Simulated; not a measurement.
# Rh2K2Br6, r2SCAN: a self-consistent calculation at fixed positions

Program: an electronic-structure code (development build), plane waves with its own PAW datasets. The cell is a known structure type with other elements put in, at an estimated volume. It was generated, and needn't be a real material.

## Input

Lengths are in Å, energies in eV and positions fractional. Keys for the starting density, mixing and convergence are left out.

```yaml
crystal:
  lattice:
    - [3.593695, 6.22446, 0.0]
    - [-3.593695, 6.22446, 0.0]
    - [0.0, 0.0, 6.139147]
  atoms:
    - { symbol: Rh, position: [0.0, 0.0, 0.0] }
    - { symbol: Rh, position: [0.0, 0.0, 0.5] }
    - { symbol: K, position: [0.3333, 0.3334, 0.75] }
    - { symbol: K, position: [0.6666, 0.6667, 0.25] }
    - { symbol: Br, position: [0.157, 0.686, 0.25] }
    - { symbol: Br, position: [0.314, 0.843, 0.75] }
    - { symbol: Br, position: [0.157, 0.157, 0.25] }
    - { symbol: Br, position: [0.843, 0.314, 0.75] }
    - { symbol: Br, position: [0.686, 0.157, 0.25] }
    - { symbol: Br, position: [0.843, 0.843, 0.75] }
kpoints:
  mp_grid: { grid: [3, 3, 3], shift: [0.0, 0.0, 0.5] }
magnetization:
  spin_polarized: false
scf:
  occupations: { method: fermi_dirac }
  lower_state_search: "off"
hamiltonian:
  pseudopotentials: { kind: paw }
  xc: r2scan
basis:
  ecutwfc: 500
```

## Result

- Free energy: -32681.6201 eV per cell, -3268.1620 eV per atom (its zero depends on the PAW datasets)
- Energy extrapolated to zero smearing: -32681.4950 eV per cell
- Valence electrons: 94
- k-points at the start of the run: 8
- Spin: not polarised

Electrons near each atom are the smooth valence density's integral over a sphere (radii in Å: Rh 1.40, K 1.40, Br 1.40). The spheres may overlap, only waves up to 11 Å⁻¹ are summed, and the values aren't ionic charges.

| Atom | Electrons |
|---|---|
| Rh 1 | 16.41 |
| Rh 2 | 16.41 |
| K 3 | 7.78 |
| K 4 | 7.78 |
| Br 5 | 6.22 |
| Br 6 | 6.22 |
| Br 7 | 6.22 |
| Br 8 | 6.22 |
| Br 9 | 6.22 |
| Br 10 | 6.22 |

Long-wave Fourier components of the smooth valence density, as its integral over the cell times exp(-iG·r), in electrons:

| h k l | d, Å | Re | Im |
|---|---|---|---|
| 0 1 0 | 6.224 | 30.8 | 0.00 |
| 1 0 0 | 6.224 | 30.8 | 0.00 |
| 1 1 0 | 6.224 | 30.8 | 0.00 |
| 0 1 1 | 4.371 | 4.28 | 0.00 |
| 0 1 -1 | 4.371 | -4.28 | 0.00 |
| 1 0 1 | 4.371 | 4.28 | 0.00 |
| 1 0 -1 | 4.371 | -4.28 | 0.00 |
| 1 1 1 | 4.371 | -4.28 | 0.00 |
| 1 1 -1 | 4.371 | 4.28 | 0.00 |
| 1 -1 0 | 3.594 | 28.3 | 0.01 |
| 1 2 0 | 3.594 | 28.3 | 0.00 |
| 2 1 0 | 3.594 | 28.3 | 0.00 |
| 0 2 0 | 3.112 | 7.86 | 0.00 |
| 2 0 0 | 3.112 | 7.86 | 0.00 |

This state isn't known to be the ground state.
